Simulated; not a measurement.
# Cu2Bi4S8K2, PBE: a self-consistent calculation at fixed positions

Program: an electronic-structure code (development build), plane waves with its own PAW datasets. The cell is strained, with displaced atoms. It was generated, and needn't be a real material.

## Input

Lengths are in Å, energies in eV and positions fractional. Keys for the starting density, mixing and convergence are left out.

```yaml
crystal:
  lattice:
    - [4.119717, -0.021157, 0.016709]
    - [2.096028, -7.000379, 0.126574]
    - [-0.05916, 0.244835, -13.967593]
  atoms:
    - { symbol: Cu, position: [0.131722, 0.747837, 0.519761] }
    - { symbol: Cu, position: [0.867782, 0.290722, 0.026792] }
    - { symbol: Bi, position: [0.341474, 0.254984, 0.821551] }
    - { symbol: Bi, position: [0.641318, 0.724238, 0.318489] }
    - { symbol: S, position: [0.258153, 0.486173, 0.365613] }
    - { symbol: S, position: [0.77481, 0.495603, 0.878478] }
    - { symbol: S, position: [0.270549, 0.442662, 0.625196] }
    - { symbol: S, position: [0.738429, 0.527033, 0.141796] }
    - { symbol: Bi, position: [0.666385, 0.68082, 0.696147] }
    - { symbol: Bi, position: [0.341872, 0.285884, 0.193556] }
    - { symbol: S, position: [0.981027, 0.933076, 0.777802] }
    - { symbol: S, position: [0.948979, 0.044723, 0.264665] }
    - { symbol: K, position: [0.119287, 0.791887, 5.9e-05] }
    - { symbol: K, position: [0.917823, 0.240841, 0.484646] }
    - { symbol: S, position: [0.433263, 0.136042, 0.989686] }
    - { symbol: S, position: [0.573328, 0.842814, 0.500087] }
kpoints:
  mp_grid: { grid: [5, 3, 2], shift: [0.0, 0.0, 0.5] }
magnetization:
  spin_polarized: false
scf:
  occupations: { method: fermi_dirac }
  lower_state_search: "off"
hamiltonian:
  pseudopotentials: { kind: paw }
  xc: pbe
basis:
  ecutwfc: 420
```

## Result

- Free energy: -73136.3719 eV per cell, -4571.0232 eV per atom (its zero depends on the PAW datasets)
- Energy extrapolated to zero smearing: -73136.3675 eV per cell
- Valence electrons: 164
- k-points at the start of the run: 15
- Spin: not polarised

Electrons near each atom are the smooth valence density's integral over a sphere (radii in Å: Cu 1.40, Bi 1.40, S 1.32, K 1.40). The spheres may overlap, only waves up to 11 Å⁻¹ are summed, and the values aren't ionic charges.

| Atom | Electrons |
|---|---|
| Cu 1 | 18.69 |
| Cu 2 | 18.64 |
| Bi 3 | 12.66 |
| Bi 4 | 12.63 |
| S 5 | 5.30 |
| S 6 | 5.30 |
| S 7 | 5.26 |
| S 8 | 5.38 |
| Bi 9 | 12.60 |
| Bi 10 | 12.65 |
| S 11 | 5.20 |
| S 12 | 5.20 |
| K 13 | 7.83 |
| K 14 | 7.84 |
| S 15 | 5.42 |
| S 16 | 5.50 |

Long-wave Fourier components of the smooth valence density, as its integral over the cell times exp(-iG·r), in electrons:

| h k l | d, Å | Re | Im |
|---|---|---|---|
| 0 0 1 | 13.961 | 0.74 | -2.08 |
| 0 1 0 | 6.986 | -17.3 | -1.19 |
| 0 0 2 | 6.981 | 12.2 | -1.99 |
| 0 1 -1 | 6.335 | 6.61 | -44.3 |
| 0 1 1 | 6.164 | -7.37 | -43.0 |
| 0 1 -2 | 5.025 | 4.13 | -6.13 |
| 0 1 2 | 4.855 | 2.76 | 7.51 |
| 0 0 3 | 4.654 | -2.27 | -0.63 |
| 1 1 0 | 3.962 | 0.28 | -5.33 |
| 1 0 0 | 3.941 | 9.87 | 0.27 |
| 0 1 -3 | 3.936 | 1.55 | 7.49 |
| 1 1 -1 | 3.829 | 1.44 | -9.56 |
| 0 1 3 | 3.813 | -11.7 | 11.0 |
| 1 0 1 | 3.794 | 3.47 | 11.2 |

This state isn't known to be the ground state.
